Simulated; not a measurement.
# Tm4Pb2Ti4, LDA: a self-consistent calculation at fixed positions

Program: an electronic-structure code (development build), plane waves with its own PAW datasets. The cell is a known structure type with other elements put in, at an estimated volume. It was generated, and needn't be a real material.

## Input

Lengths are in Å, energies in eV and positions fractional. Keys for the starting density, mixing and convergence are left out.

```yaml
crystal:
  lattice:
    - [7.80240817, 0.0, 0.0]
    - [0.0, 7.80240817, 0.0]
    - [0.0, 0.0, 3.6367542]
  atoms:
    - { symbol: Tm, position: [0.1716, 0.6716, 0.5] }
    - { symbol: Tm, position: [0.3284, 0.1716, 0.5] }
    - { symbol: Tm, position: [0.8284, 0.3284, 0.5] }
    - { symbol: Tm, position: [0.6716, 0.8284, 0.5] }
    - { symbol: Pb, position: [0.0, 0.0, 0.0] }
    - { symbol: Pb, position: [0.5, 0.5, 0.0] }
    - { symbol: Ti, position: [0.3706, 0.8706, 0.0] }
    - { symbol: Ti, position: [0.1294, 0.3706, 0.0] }
    - { symbol: Ti, position: [0.6294, 0.1294, 0.0] }
    - { symbol: Ti, position: [0.8706, 0.6294, 0.0] }
kpoints:
  mp_grid: { grid: [3, 3, 5], shift: [0.0, 0.0, 0.0] }
magnetization:
  spin_polarized: false
scf:
  occupations: { method: fermi_dirac }
  lower_state_search: "off"
hamiltonian:
  pseudopotentials: { kind: paw }
  xc: lda
basis:
  ecutwfc: 420
```

## Result

- Free energy: -83734.3894 eV per cell, -8373.4389 eV per atom (its zero depends on the PAW datasets)
- Energy extrapolated to zero smearing: -83733.7157 eV per cell
- Valence electrons: 168
- k-points at the start of the run: 9
- Spin: not polarised

Electrons near each atom are the smooth valence density's integral over a sphere (radii in Å: Tm 1.40, Pb 1.40, Ti 1.40). The spheres may overlap, only waves up to 11 Å⁻¹ are summed, and the values aren't ionic charges.

| Atom | Electrons |
|---|---|
| Tm 1 | 21.11 |
| Tm 2 | 21.11 |
| Tm 3 | 21.11 |
| Tm 4 | 21.11 |
| Pb 5 | 12.14 |
| Pb 6 | 12.14 |
| Ti 7 | 10.91 |
| Ti 8 | 10.91 |
| Ti 9 | 10.91 |
| Ti 10 | 10.91 |

Long-wave Fourier components of the smooth valence density, as its integral over the cell times exp(-iG·r), in electrons:

| h k l | d, Å | Re | Im |
|---|---|---|---|
| 1 1 0 | 5.517 | -14.5 | 0.00 |
| 1 -1 0 | 5.517 | -14.5 | 0.00 |
| 0 2 0 | 3.901 | -22.6 | 0.00 |
| 2 0 0 | 3.901 | -22.6 | 0.00 |
| 0 0 1 | 3.637 | -18.3 | 0.00 |
| 1 2 0 | 3.489 | -26.6 | 0.00 |
| 1 -2 0 | 3.489 | 26.6 | 0.00 |
| 2 1 0 | 3.489 | 26.6 | 0.00 |
| 2 -1 0 | 3.489 | -26.6 | 0.00 |
| 1 1 1 | 3.036 | 15.5 | 0.00 |
| 1 1 -1 | 3.036 | 15.5 | 0.00 |
| 1 -1 1 | 3.036 | 15.5 | 0.00 |
| 1 -1 -1 | 3.036 | 15.5 | 0.00 |
| 2 2 0 | 2.759 | 32.3 | 0.00 |

This state isn't known to be the ground state.
